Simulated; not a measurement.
# Au3In3La3, r2SCAN: a self-consistent calculation at fixed positions

Program: an electronic-structure code (development build), plane waves with its own PAW datasets. The cell is strained, with displaced atoms. It was generated, and needn't be a real material.

## Input

Lengths are in Å, energies in eV and positions fractional. Keys for the starting density, mixing and convergence are left out.

```yaml
crystal:
  lattice:
    - [7.693232, 0.019785, -0.005325]
    - [-3.829482, 6.773439, 0.019889]
    - [-0.002973, 0.011108, 4.36045]
  atoms:
    - { symbol: Au, position: [0.000592, 0.999395, 0.493023] }
    - { symbol: In, position: [0.241214, 0.995366, 0.985176] }
    - { symbol: In, position: [0.763759, 0.759321, 0.997096] }
    - { symbol: In, position: [0.997071, 0.239998, 0.987461] }
    - { symbol: Au, position: [0.335131, 0.668249, 0.989983] }
    - { symbol: Au, position: [0.66389, 0.322883, 0.997569] }
    - { symbol: La, position: [0.580331, 0.997557, 0.511673] }
    - { symbol: La, position: [0.41238, 0.413214, 0.513981] }
    - { symbol: La, position: [0.003335, 0.590089, 0.508335] }
kpoints:
  mp_grid: { grid: [3, 3, 4], shift: [0.5, 0.0, 0.5] }
magnetization:
  spin_polarized: false
scf:
  occupations: { method: fermi_dirac, width: 0.0271 }
  lower_state_search: "off"
hamiltonian:
  pseudopotentials: { kind: paw }
  xc: r2scan
basis:
  ecutwfc: 500
```

## Result

- Free energy: -75127.7552 eV per cell, -8347.5284 eV per atom (its zero depends on the PAW datasets)
- Energy extrapolated to zero smearing: -75127.7480 eV per cell
- Valence electrons: 129
- k-points at the start of the run: 18
- Spin: not polarised

Electrons near each atom are the smooth valence density's integral over a sphere (radii in Å: Au 1.40, In 1.40, La 1.40). The spheres may overlap, only waves up to 11 Å⁻¹ are summed, and the values aren't ionic charges.

| Atom | Electrons |
|---|---|
| Au 1 | 17.97 |
| In 2 | 11.54 |
| In 3 | 11.52 |
| In 4 | 11.52 |
| Au 5 | 17.94 |
| Au 6 | 17.93 |
| La 7 | 8.18 |
| La 8 | 8.16 |
| La 9 | 8.17 |

Long-wave Fourier components of the smooth valence density, as its integral over the cell times exp(-iG·r), in electrons:

| h k l | d, Å | Re | Im |
|---|---|---|---|
| 0 1 0 | 6.783 | 7.94 | 0.24 |
| 1 0 0 | 6.707 | 6.34 | -0.45 |
| 1 -1 0 | 6.677 | 5.31 | -0.15 |
| 0 0 1 | 4.360 | 25.1 | 3.80 |
| 1 1 0 | 3.907 | 27.6 | -5.17 |
| 1 -2 0 | 3.890 | 26.2 | -8.09 |
| 2 -1 0 | 3.847 | 27.6 | 6.07 |
| 0 1 1 | 3.676 | -12.9 | -0.82 |
| 0 1 -1 | 3.659 | -12.9 | 0.17 |
| 1 0 1 | 3.658 | -12.5 | -0.34 |
| 1 -1 -1 | 3.657 | -14.1 | 1.33 |
| 1 0 -1 | 3.654 | -15.0 | 1.39 |
| 1 -1 1 | 3.645 | -15.1 | -0.78 |
| 0 2 0 | 3.392 | -0.99 | -0.25 |

This state isn't known to be the ground state.
